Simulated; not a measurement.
# Rh9Lu3B3, r2SCAN: a self-consistent calculation at fixed positions

Program: an electronic-structure code (development build), plane waves with its own PAW datasets. The cell is a slab in vacuum. It was generated, and needn't be a real material.

## Input

Lengths are in Å, energies in eV and positions fractional. Keys for the starting density, mixing and convergence are left out.

```yaml
crystal:
  lattice:
    - [4.092127, 0.0, 0.0]
    - [-0.006623, -4.088051, 0.0]
    - [0.0, 0.0, 27.24611007]
  atoms:
    - { symbol: Rh, position: [0.016164, 0.498117, 0.31531999] }
    - { symbol: Rh, position: [0.032369, 0.500973, 0.46149899] }
    - { symbol: Rh, position: [0.052127, 0.510125, 0.61247884] }
    - { symbol: Rh, position: [0.530256, 0.520942, 0.39066821] }
    - { symbol: Rh, position: [0.519041, 0.492722, 0.53572704] }
    - { symbol: Rh, position: [0.556347, 0.513201, 0.68762079] }
    - { symbol: Rh, position: [0.524321, 0.992514, 0.31274154] }
    - { symbol: Rh, position: [0.509805, 3.1e-05, 0.46329001] }
    - { symbol: Rh, position: [0.560421, 0.005235, 0.6147138] }
    - { symbol: Lu, position: [0.999964, 0.010586, 0.39142964] }
    - { symbol: Lu, position: [0.021602, 0.995903, 0.53961311] }
    - { symbol: Lu, position: [0.038241, 0.970082, 0.68802886] }
    - { symbol: B, position: [0.486453, 0.48581, 0.31197114] }
    - { symbol: B, position: [0.509199, 0.526287, 0.46390166] }
    - { symbol: B, position: [0.544627, 0.484428, 0.61264745] }
kpoints:
  mp_grid: { grid: [5, 5, 1], shift: [0.0, 0.0, 0.0] }
magnetization:
  spin_polarized: false
scf:
  occupations: { method: fermi_dirac }
  lower_state_search: "off"
hamiltonian:
  pseudopotentials: { kind: paw }
  xc: r2scan
efield:
  axis: 3
  dipole_correction: true
basis:
  ecutwfc: 500
```

## Result

- Free energy: -102445.6026 eV per cell, -6829.7068 eV per atom (its zero depends on the PAW datasets)
- Energy extrapolated to zero smearing: -102445.4494 eV per cell
- Valence electrons: 237
- k-points at the start of the run: 13
- Spin: not polarised

Electrons near each atom are the smooth valence density's integral over a sphere (radii in Å: Rh 1.40, Lu 1.40, B 1.15). The spheres may overlap, only waves up to 11 Å⁻¹ are summed, and the values aren't ionic charges.

| Atom | Electrons |
|---|---|
| Rh 1 | 16.45 |
| Rh 2 | 16.70 |
| Rh 3 | 16.66 |
| Rh 4 | 16.62 |
| Rh 5 | 16.68 |
| Rh 6 | 16.40 |
| Rh 7 | 16.40 |
| Rh 8 | 16.71 |
| Rh 9 | 16.68 |
| Lu 10 | 23.07 |
| Lu 11 | 23.03 |
| Lu 12 | 22.92 |
| B 13 | 3.36 |
| B 14 | 3.90 |
| B 15 | 3.63 |

Long-wave Fourier components of the smooth valence density, as its integral over the cell times exp(-iG·r), in electrons:

| h k l | d, Å | Re | Im |
|---|---|---|---|
| 0 0 1 | 27.246 | -167 | 3.73 |
| 0 0 2 | 13.623 | 27.8 | -0.98 |
| 0 0 3 | 9.082 | 50.0 | -5.30 |
| 0 0 4 | 6.811 | -26.5 | 6.30 |
| 0 0 5 | 5.449 | -24.0 | 1.33 |
| 0 0 6 | 4.541 | 23.4 | -11.2 |
| 1 0 0 | 4.092 | 15.2 | 1.11 |
| 0 1 0 | 4.088 | 14.4 | 6.05 |
| 1 0 1 | 4.047 | -9.65 | 4.80 |
| 1 0 -1 | 4.047 | -12.1 | -5.00 |
| 0 1 1 | 4.043 | -14.0 | 2.05 |
| 0 1 -1 | 4.043 | -6.10 | -7.48 |
| 1 0 2 | 3.919 | 0.40 | -3.93 |
| 1 0 -2 | 3.919 | 3.29 | -0.40 |

This state isn't known to be the ground state.
